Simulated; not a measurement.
# Ir2Si2Sm, PBE: a self-consistent calculation at fixed positions

Program: an electronic-structure code (development build), plane waves with its own PAW datasets. The cell is strained, with displaced atoms. It was generated, and needn't be a real material.

## Input

Lengths are in Å, energies in eV and positions fractional. Keys for the starting density, mixing and convergence are left out.

```yaml
crystal:
  lattice:
    - [2.2e-05, 4.119298, 4.7e-05]
    - [4.119305, 2.2e-05, -4.8e-05]
    - [2.059722, 2.059602, -5.077325]
  atoms:
    - { symbol: Ir, position: [0.736558, 0.274994, 0.500673] }
    - { symbol: Ir, position: [0.257511, 0.740704, 0.450599] }
    - { symbol: Si, position: [0.400087, 0.42335, 0.208178] }
    - { symbol: Si, position: [0.601647, 0.632323, 0.764235] }
    - { symbol: Sm, position: [0.981389, 0.051969, 0.973874] }
kpoints:
  mp_grid: { grid: [5, 5, 4], shift: [0.5, 0.5, 0.0] }
magnetization:
  spin_polarized: false
scf:
  occupations: { method: fermi_dirac }
  lower_state_search: "off"
hamiltonian:
  pseudopotentials: { kind: paw }
  xc: pbe
basis:
  ecutwfc: 420
```

## Result

- Free energy: -33386.4846 eV per cell, -6677.2969 eV per atom (its zero depends on the PAW datasets)
- Energy extrapolated to zero smearing: -33386.0963 eV per cell
- Valence electrons: 58
- k-points at the start of the run: 51
- Spin: not polarised

Electrons near each atom are the smooth valence density's integral over a sphere (radii in Å: Ir 1.40, Si 1.40, Sm 1.40). The spheres may overlap, only waves up to 11 Å⁻¹ are summed, and the values aren't ionic charges.

| Atom | Electrons |
|---|---|
| Ir 1 | 16.09 |
| Ir 2 | 16.16 |
| Si 3 | 4.11 |
| Si 4 | 3.82 |
| Sm 5 | 13.73 |

Long-wave Fourier components of the smooth valence density, as its integral over the cell times exp(-iG·r), in electrons:

| h k l | d, Å | Re | Im |
|---|---|---|---|
| 0 0 1 | 5.077 | -14.0 | -2.10 |
| 0 1 1 | 3.817 | 14.1 | -0.83 |
| 1 0 0 | 3.817 | 5.95 | 1.23 |
| 0 1 0 | 3.817 | 4.57 | -2.78 |
| 1 0 1 | 3.817 | 5.34 | 2.37 |
| 1 1 1 | 2.913 | -8.47 | -2.94 |
| 1 -1 0 | 2.913 | -9.48 | 2.68 |
| 0 1 2 | 2.615 | 1.30 | -1.81 |
| 1 0 -1 | 2.615 | 11.8 | -0.91 |
| 0 1 -1 | 2.615 | 6.24 | -3.50 |
| 1 0 2 | 2.615 | 11.4 | 4.68 |
| 0 0 2 | 2.539 | 20.4 | 6.82 |
| 1 -1 -1 | 2.527 | 22.4 | 0.64 |
| 1 1 2 | 2.527 | 21.8 | 5.02 |

This state isn't known to be the ground state.
